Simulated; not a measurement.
# S2O8Ca2, a composed functional: a self-consistent calculation at fixed positions

Program: an electronic-structure code (development build), plane waves with its own PAW datasets. The cell is a crystal's, with a point defect. It was generated, and needn't be a real material. It carries a charge of +2 e.

## Input

Lengths are in Å, energies in eV and positions fractional. Keys for the starting density, mixing and convergence are left out.

```yaml
crystal:
  lattice:
    - [4.914277, 0.000637, -0.13086]
    - [1.961423, 5.591729, -0.064011]
    - [0.299503, 1.89267, 6.654192]
  atoms:
    - { symbol: S, position: [0.112049, 0.688426, 0.719295] }
    - { symbol: S, position: [0.886282, 0.317048, 0.282177] }
    - { symbol: O, position: [0.258192, 0.787519, 0.502213] }
    - { symbol: O, position: [0.741532, 0.218471, 0.499442] }
    - { symbol: O, position: [0.095621, 0.867868, 0.85243] }
    - { symbol: O, position: [0.892599, 0.138533, 0.147406] }
    - { symbol: O, position: [0.292831, 0.400721, 0.820234] }
    - { symbol: O, position: [0.715244, 0.59466, 0.183009] }
    - { symbol: O, position: [0.20898, 0.306843, 0.342203] }
    - { symbol: O, position: [0.795422, 0.686326, 0.657081] }
    - { symbol: Ca, position: [0.795807, 0.262222, 0.812725] }
    - { symbol: Ca, position: [0.202265, 0.732902, 0.187688] }
kpoints:
  mp_grid: { grid: [4, 4, 3], shift: [0.5, 0.0, 0.5] }
magnetization:
  spin_polarized: false
scf:
  occupations: { method: fermi_dirac }
  lower_state_search: "off"
hamiltonian:
  pseudopotentials: { kind: paw }
  xc: { exchange: pbe, correlation: pbe }
total_charge: 2
basis:
  ecutwfc: 420
```

## Result

- Free energy: -9984.8775 eV per cell, -832.0731 eV per atom (its zero depends on the PAW datasets)
- Energy extrapolated to zero smearing: -9984.6632 eV per cell
- Valence electrons: 78
- k-points at the start of the run: 24
- Spin: not polarised

Electrons near each atom are the smooth valence density's integral over a sphere (radii in Å: S 1.32, O 0.95, Ca 1.40). The spheres may overlap, only waves up to 11 Å⁻¹ are summed, and the values aren't ionic charges.

| Atom | Electrons |
|---|---|
| S 1 | 7.64 |
| S 2 | 7.83 |
| O 3 | 5.49 |
| O 4 | 5.50 |
| O 5 | 5.79 |
| O 6 | 5.77 |
| O 7 | 5.66 |
| O 8 | 5.74 |
| O 9 | 5.57 |
| O 10 | 5.56 |
| Ca 11 | 8.47 |
| Ca 12 | 8.41 |

Long-wave Fourier components of the smooth valence density, as the integral over the cell of the density times exp(-iG·r), in electrons:

| h k l | d, Å | Re | Im |
|---|---|---|---|
| 0 0 1 | 6.664 | -1.49 | 0.00 |
| 0 1 0 | 5.382 | -8.14 | -0.40 |
| 0 1 1 | 4.885 | -2.04 | 0.28 |
| 1 0 0 | 4.625 | 18.1 | 0.42 |
| 1 1 0 | 4.300 | 21.2 | 0.20 |
| 1 0 -1 | 3.942 | 5.58 | 0.10 |
| 1 1 1 | 3.881 | -5.80 | 0.87 |
| 0 1 -1 | 3.722 | 2.30 | -0.49 |
| 1 0 1 | 3.671 | 1.38 | 0.15 |
| 1 1 -1 | 3.394 | 13.8 | 0.20 |
| 0 0 2 | 3.332 | -16.5 | 0.07 |
| 0 1 2 | 3.256 | 24.5 | 0.31 |
| 1 -1 0 | 3.036 | -9.34 | -0.64 |
| 1 -1 -1 | 3.002 | -1.47 | -0.11 |

This state isn't known to be the ground state.
